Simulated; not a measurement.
# Cd4Na4O6, PBE: a self-consistent calculation at fixed positions

Program: an electronic-structure code (development build), plane waves with its own PAW datasets. The cell is a known structure type with other elements put in, at an estimated volume. It was generated, and needn't be a real material.

## Input

Lengths are in Å, energies in eV and positions fractional. Keys for the starting density, mixing and convergence are left out.

```yaml
crystal:
  lattice:
    - [6.139031, 0.0, 0.0]
    - [0.0, 6.278266, 0.0]
    - [-2.872128, 0.0, 5.505571]
  atoms:
    - { symbol: Cd, position: [0.335, 0.122, 0.073] }
    - { symbol: Cd, position: [0.665, 0.622, 0.427] }
    - { symbol: Cd, position: [0.665, 0.878, 0.927] }
    - { symbol: Cd, position: [0.335, 0.378, 0.573] }
    - { symbol: Na, position: [0.152, 0.846, 0.411] }
    - { symbol: Na, position: [0.848, 0.346, 0.089] }
    - { symbol: Na, position: [0.848, 0.154, 0.589] }
    - { symbol: Na, position: [0.152, 0.654, 0.911] }
    - { symbol: O, position: [0.372, 0.425, 0.247] }
    - { symbol: O, position: [0.628, 0.925, 0.253] }
    - { symbol: O, position: [0.628, 0.575, 0.753] }
    - { symbol: O, position: [0.372, 0.075, 0.747] }
    - { symbol: O, position: [0.0, 0.0, 0.0] }
    - { symbol: O, position: [0.0, 0.5, 0.5] }
kpoints:
  mp_grid: { grid: [4, 3, 3], shift: [0.5, 0.5, 0.5] }
magnetization:
  spin_polarized: false
scf:
  occupations: { method: fermi_dirac }
  lower_state_search: "off"
hamiltonian:
  pseudopotentials: { kind: paw }
  xc: pbe
basis:
  ecutwfc: 420
```

## Result

- Free energy: -42367.2848 eV per cell, -3026.2346 eV per atom (its zero depends on the PAW datasets)
- Energy extrapolated to zero smearing: -42367.2841 eV per cell
- Valence electrons: 152
- k-points at the start of the run: 12
- Spin: not polarised

Electrons near each atom are the smooth valence density's integral over a sphere (radii in Å: Cd 1.40, Na 1.40, O 0.95). The spheres may overlap, only waves up to 11 Å⁻¹ are summed, and the values aren't ionic charges.

| Atom | Electrons |
|---|---|
| Cd 1 | 19.15 |
| Cd 2 | 19.15 |
| Cd 3 | 19.15 |
| Cd 4 | 19.15 |
| Na 5 | 8.30 |
| Na 6 | 8.30 |
| Na 7 | 8.30 |
| Na 8 | 8.30 |
| O 9 | 5.66 |
| O 10 | 5.66 |
| O 11 | 5.66 |
| O 12 | 5.66 |
| O 13 | 5.66 |
| O 14 | 5.66 |

Long-wave Fourier components of the smooth valence density, as its integral over the cell times exp(-iG·r), in electrons:

| h k l | d, Å | Re | Im |
|---|---|---|---|
| 1 0 0 | 5.443 | -21.4 | 0.00 |
| 0 1 1 | 4.139 | 37.1 | 0.00 |
| 0 1 -1 | 4.139 | 37.1 | 0.00 |
| 1 1 0 | 4.113 | -25.0 | 0.00 |
| 1 -1 0 | 4.113 | 25.0 | 0.00 |
| 1 1 -1 | 4.041 | -7.04 | 0.00 |
| 1 -1 -1 | 4.041 | -7.04 | 0.00 |
| 0 2 0 | 3.139 | 12.9 | 0.00 |
| 1 0 -2 | 3.101 | 30.4 | 0.00 |
| 1 1 1 | 2.852 | -24.6 | 0.00 |
| 1 -1 1 | 2.852 | -24.6 | 0.00 |
| 1 1 -2 | 2.780 | -8.79 | 0.00 |
| 1 -1 -2 | 2.780 | 8.79 | 0.00 |
| 2 1 -1 | 2.756 | 5.30 | 0.00 |

This state isn't known to be the ground state.
